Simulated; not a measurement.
# C2O2N4H8, r2SCAN: a self-consistent calculation at fixed positions

Program: an electronic-structure code (development build), plane waves with its own PAW datasets. The cell matches entry 1008775 of the Crystallography Open Database, at 1.017 times its volume per atom.

## Input

Lengths are in Å, energies in eV and positions fractional. Keys for the starting density, mixing and convergence are left out.

```yaml
crystal:
  lattice:
    - [5.60704636, 0.0, 0.0]
    - [0.0, 5.60704636, 0.0]
    - [0.0, 0.0, 4.71812437]
  atoms:
    - { symbol: C, position: [0.0, 0.5, 0.329] }
    - { symbol: C, position: [0.5, 0.0, 0.671] }
    - { symbol: O, position: [0.0, 0.5, 0.597] }
    - { symbol: O, position: [0.5, 0.0, 0.403] }
    - { symbol: "N", position: [0.1455, 0.6455, 0.1791] }
    - { symbol: "N", position: [0.6455, 0.8545, 0.8209] }
    - { symbol: "N", position: [0.8545, 0.3545, 0.1791] }
    - { symbol: "N", position: [0.3545, 0.1455, 0.8209] }
    - { symbol: H, position: [0.2561, 0.7561, 0.2855] }
    - { symbol: H, position: [0.7561, 0.7439, 0.7145] }
    - { symbol: H, position: [0.7439, 0.2439, 0.2855] }
    - { symbol: H, position: [0.2439, 0.2561, 0.7145] }
    - { symbol: H, position: [0.1429, 0.6429, 0.963] }
    - { symbol: H, position: [0.6429, 0.8571, 0.037] }
    - { symbol: H, position: [0.8571, 0.3571, 0.963] }
    - { symbol: H, position: [0.3571, 0.1429, 0.037] }
kpoints:
  mp_grid: { grid: [3, 3, 4], shift: [0.0, 0.0, 0.0] }
magnetization:
  spin_polarized: false
scf:
  occupations: { method: fermi_dirac }
  lower_state_search: "off"
hamiltonian:
  pseudopotentials: { kind: paw }
  xc: r2scan
total_charge: 2
basis:
  ecutwfc: 500
```

## Result

- Free energy: -3309.2226 eV per cell, -206.8264 eV per atom (its zero depends on the PAW datasets)
- Energy extrapolated to zero smearing: -3309.0598 eV per cell
- Valence electrons: 46
- k-points at the start of the run: 9
- Spin: not polarised

Electrons near each atom are the smooth valence density's integral over a sphere (radii in Å: C 1.06, O 0.95, N 1.02, H 0.66). The spheres may overlap, only waves up to 11 Å⁻¹ are summed, and the values aren't ionic charges.

| Atom | Electrons |
|---|---|
| C 1 | 5.46 |
| C 2 | 5.46 |
| O 3 | 5.88 |
| O 4 | 5.88 |
| N 5 | 5.47 |
| N 6 | 5.47 |
| N 7 | 5.47 |
| N 8 | 5.47 |
| H 9 | 0.93 |
| H 10 | 0.93 |
| H 11 | 0.93 |
| H 12 | 0.93 |
| H 13 | 0.91 |
| H 14 | 0.91 |
| H 15 | 0.91 |
| H 16 | 0.91 |

Long-wave Fourier components of the smooth valence density, as its integral over the cell times exp(-iG·r), in electrons:

| h k l | d, Å | Re | Im |
|---|---|---|---|
| 0 0 1 | 4.718 | -2.04 | 0.00 |
| 1 1 0 | 3.965 | -22.2 | 0.00 |
| 1 -1 0 | 3.965 | -22.2 | 0.00 |
| 0 1 1 | 3.610 | 0.00 | 6.60 |
| 0 1 -1 | 3.610 | 0.00 | -6.60 |
| 1 0 1 | 3.610 | 0.00 | -6.60 |
| 1 0 -1 | 3.610 | 0.00 | 6.60 |
| 1 1 1 | 3.035 | 6.29 | -9.54 |
| 1 1 -1 | 3.035 | 6.29 | 9.54 |
| 1 -1 1 | 3.035 | 6.29 | 9.54 |
| 1 -1 -1 | 3.035 | 6.29 | -9.54 |
| 0 2 0 | 2.804 | 6.65 | 0.00 |
| 2 0 0 | 2.804 | 6.65 | 0.00 |
| 1 2 0 | 2.507 | -10.1 | 0.00 |

This state isn't known to be the ground state.
